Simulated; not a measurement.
# Eu2Sn3B, r2SCAN: a self-consistent calculation at fixed positions

Program: an electronic-structure code (development build), plane waves with its own PAW datasets. The cell is a crystal's, with a point defect. It was generated, and needn't be a real material.

## Input

Lengths are in Å, energies in eV and positions fractional. Keys for the starting density, mixing and convergence are left out.

```yaml
crystal:
  lattice:
    - [-2.286161, 3.940841, 3.94586]
    - [4.64038, -0.076136, 0.11741]
    - [2.161196, 3.818218, -3.899448]
  atoms:
    - { symbol: Eu, position: [0.304047, 0.066127, 0.178053] }
    - { symbol: Eu, position: [0.693815, 0.954754, 0.802348] }
    - { symbol: Sn, position: [0.098121, 0.676042, 0.759193] }
    - { symbol: B, position: [0.749399, 0.661387, 0.414644] }
    - { symbol: Sn, position: [0.891382, 0.332666, 0.218403] }
    - { symbol: Sn, position: [0.274487, 0.360616, 0.608624] }
kpoints:
  mp_grid: { grid: [3, 5, 3], shift: [0.0, 0.0, 0.0] }
magnetization:
  spin_polarized: true
scf:
  occupations: { method: fermi_dirac }
hamiltonian:
  pseudopotentials: { kind: paw }
  xc: r2scan
basis:
  ecutwfc: 500
```

## Result

- Free energy: -35832.4466 eV per cell, -5972.0744 eV per atom (its zero depends on the PAW datasets)
- Energy extrapolated to zero smearing: -35832.3774 eV per cell
- Valence electrons: 79
- k-points at the start of the run: 23
- Spin: collinear
- Total spin moment of the cell: about 14.7 μB

Electrons near each atom are the smooth valence density's integral over a sphere (radii in Å: Eu 1.40, Sn 1.40, B 1.15). The spheres may overlap, only waves up to 11 Å⁻¹ are summed, and the values aren't ionic charges. The spin moments are the program's own, from other spheres that don't overlap.

| Atom | Electrons | Spin moment, μB |
|---|---|---|
| Eu 1 | 14.88 | 6.89 |
| Eu 2 | 14.85 | 6.88 |
| Sn 3 | 12.53 | 0.00 |
| B 4 | 2.23 | 0.04 |
| Sn 5 | 12.35 | 0.01 |
| Sn 6 | 12.49 | 0.00 |

Long-wave Fourier components of the smooth valence density, as its integral over the cell times exp(-iG·r), in electrons:

| h k l | d, Å | Re | Im |
|---|---|---|---|
| 1 0 0 | 5.590 | 7.29 | -8.58 |
| 0 0 1 | 5.517 | 2.49 | 6.98 |
| 0 1 0 | 4.094 | 5.52 | -7.41 |
| 1 -1 0 | 4.037 | -7.92 | 3.06 |
| 1 0 -1 | 3.977 | 1.66 | 6.42 |
| 0 1 1 | 3.922 | -6.12 | 0.17 |
| 1 -1 -1 | 3.920 | 7.06 | -7.36 |
| 1 0 1 | 3.878 | -1.36 | 4.81 |
| 0 1 -1 | 2.887 | 25.5 | 3.76 |
| 1 1 0 | 2.863 | -15.6 | 5.97 |
| 1 -1 1 | 2.847 | -21.3 | -0.59 |
| 2 -1 0 | 2.805 | -28.6 | -8.84 |
| 2 0 0 | 2.795 | -18.5 | 2.35 |
| 1 1 1 | 2.784 | -31.0 | -7.74 |

This state isn't known to be the ground state.
